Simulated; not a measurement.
# Ba4As4Hg2, PBE: a self-consistent calculation at fixed positions

Program: an electronic-structure code (development build), plane waves with its own PAW datasets. The cell is a known structure type with other elements put in, at an estimated volume. It was generated, and needn't be a real material.

## Input

Lengths are in Å, energies in eV and positions fractional. Keys for the starting density, mixing and convergence are left out.

```yaml
crystal:
  lattice:
    - [0.0, 0.0, 6.796101]
    - [6.960783, -3.573122, 3.398051]
    - [6.960783, 3.573122, -3.398051]
  atoms:
    - { symbol: Ba, position: [0.30525, 0.05533, 0.66583] }
    - { symbol: Ba, position: [0.69475, 0.94467, 0.33417] }
    - { symbol: Ba, position: [0.19475, 0.66583, 0.05533] }
    - { symbol: Ba, position: [0.80525, 0.33417, 0.94467] }
    - { symbol: As, position: [0.2974, 0.81087, 0.40567] }
    - { symbol: As, position: [0.7026, 0.18913, 0.59433] }
    - { symbol: As, position: [0.2026, 0.40567, 0.81087] }
    - { symbol: As, position: [0.7974, 0.59433, 0.18913] }
    - { symbol: Hg, position: [0.25, 0.5, 0.5] }
    - { symbol: Hg, position: [0.75, 0.5, 0.5] }
kpoints:
  mp_grid: { grid: [4, 3, 3], shift: [0.0, 0.0, 0.0] }
magnetization:
  spin_polarized: false
scf:
  occupations: { method: fermi_dirac }
  lower_state_search: "off"
hamiltonian:
  pseudopotentials: { kind: paw }
  xc: pbe
basis:
  ecutwfc: 420
```

## Result

- Free energy: -70857.7488 eV per cell, -7085.7749 eV per atom (its zero depends on the PAW datasets)
- Energy extrapolated to zero smearing: -70857.7396 eV per cell
- Valence electrons: 140
- k-points at the start of the run: 14
- Spin: not polarised

Electrons near each atom are the smooth valence density's integral over a sphere (radii in Å: Ba 1.40, As 1.40, Hg 1.40). The spheres may overlap, only waves up to 11 Å⁻¹ are summed, and the values aren't ionic charges.

| Atom | Electrons |
|---|---|
| Ba 1 | 7.34 |
| Ba 2 | 7.34 |
| Ba 3 | 7.34 |
| Ba 4 | 7.34 |
| As 5 | 14.03 |
| As 6 | 14.03 |
| As 7 | 14.03 |
| As 8 | 14.03 |
| Hg 9 | 18.74 |
| Hg 10 | 18.74 |

Long-wave Fourier components of the smooth valence density, as its integral over the cell times exp(-iG·r), in electrons:

| h k l | d, Å | Re | Im |
|---|---|---|---|
| 0 1 1 | 6.961 | 42.3 | 0.00 |
| 0 0 1 | 6.358 | -41.6 | 0.00 |
| 0 1 0 | 6.358 | -41.6 | 0.00 |
| 1 2 0 | 4.020 | 25.3 | 0.00 |
| 1 0 -2 | 4.020 | -25.3 | 0.00 |
| 1 1 1 | 4.020 | -25.3 | 0.00 |
| 1 -1 -1 | 4.020 | 25.3 | 0.00 |
| 0 1 2 | 3.892 | -29.2 | 0.00 |
| 0 2 1 | 3.892 | -29.2 | 0.00 |
| 0 1 -1 | 3.573 | -22.8 | 0.00 |
| 0 2 2 | 3.480 | -28.8 | 0.00 |
| 2 1 -1 | 3.398 | 33.2 | 0.00 |
| 0 0 2 | 3.179 | 20.9 | 0.00 |
| 0 2 0 | 3.179 | 20.9 | 0.00 |

This state isn't known to be the ground state.
